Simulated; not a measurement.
# ReO6MgSr2, a composed functional: a self-consistent calculation at fixed positions

Program: an electronic-structure code (development build), plane waves with its own PAW datasets. The cell is strained, with displaced atoms. It was generated, and needn't be a real material.

## Input

Lengths are in Å, energies in eV and positions fractional. Keys for the starting density, mixing and convergence are left out.

```yaml
crystal:
  lattice:
    - [-0.006035, 5.415498, -0.059087]
    - [5.45387, -0.006035, 0.019633]
    - [2.709956, 2.74675, -3.864694]
  atoms:
    - { symbol: Re, position: [0.973492, 0.987816, 0.995418] }
    - { symbol: O, position: [0.218513, 0.237956, 0.979925] }
    - { symbol: O, position: [0.283471, 0.759344, 0.966818] }
    - { symbol: O, position: [0.755136, 0.729105, 0.003773] }
    - { symbol: O, position: [0.746753, 0.223389, 0.016681] }
    - { symbol: Mg, position: [0.46695, 0.483462, 0.004571] }
    - { symbol: O, position: [0.271739, 0.253153, 0.482655] }
    - { symbol: O, position: [0.763222, 0.735545, 0.4967] }
    - { symbol: Sr, position: [0.727157, 0.22646, 0.522121] }
    - { symbol: Sr, position: [0.257094, 0.777096, 0.502021] }
kpoints:
  mp_grid: { grid: [4, 4, 5], shift: [0.5, 0.5, 0.0] }
magnetization:
  spin_polarized: false
scf:
  occupations: { method: fermi_dirac }
  lower_state_search: "off"
hamiltonian:
  pseudopotentials: { kind: paw }
  xc: { exchange: r2scan, correlation: pbesol }
basis:
  ecutwfc: 500
```

## Result

- Free energy: -23375.5897 eV per cell, -2337.5590 eV per atom (its zero depends on the PAW datasets)
- Energy extrapolated to zero smearing: -23375.5219 eV per cell
- Valence electrons: 81
- k-points at the start of the run: 40
- Spin: not polarised

Electrons near each atom are the smooth valence density's integral over a sphere (radii in Å: Re 1.40, O 0.95, Mg 1.40, Sr 1.40). The spheres may overlap, only waves up to 11 Å⁻¹ are summed, and the values aren't ionic charges.

| Atom | Electrons |
|---|---|
| Re 1 | 15.09 |
| O 2 | 5.89 |
| O 3 | 5.84 |
| O 4 | 5.87 |
| O 5 | 5.91 |
| Mg 6 | 10.76 |
| O 7 | 5.84 |
| O 8 | 5.81 |
| Sr 9 | 8.10 |
| Sr 10 | 8.11 |

Long-wave Fourier components of the smooth valence density, as its integral over the cell times exp(-iG·r), in electrons:

| h k l | d, Å | Re | Im |
|---|---|---|---|
| 1 0 1 | 4.473 | 5.20 | 0.74 |
| 0 1 0 | 4.463 | 5.03 | 0.02 |
| 0 1 1 | 4.433 | 1.39 | 0.74 |
| 1 0 0 | 4.382 | 0.98 | 0.10 |
| 1 -1 0 | 3.846 | 15.9 | 0.83 |
| 0 0 1 | 3.844 | 15.9 | 1.37 |
| 1 1 1 | 3.838 | 16.2 | 2.93 |
| 1 -1 1 | 2.748 | 13.6 | 3.06 |
| 1 1 2 | 2.731 | 13.6 | 0.63 |
| 0 2 1 | 2.727 | 13.5 | -0.65 |
| 2 0 1 | 2.707 | 13.1 | 3.45 |
| 1 1 0 | 2.702 | 12.8 | 2.85 |
| 1 -1 -1 | 2.692 | 13.7 | 5.33 |
| 1 0 2 | 2.336 | 3.53 | 0.68 |

This state isn't known to be the ground state.
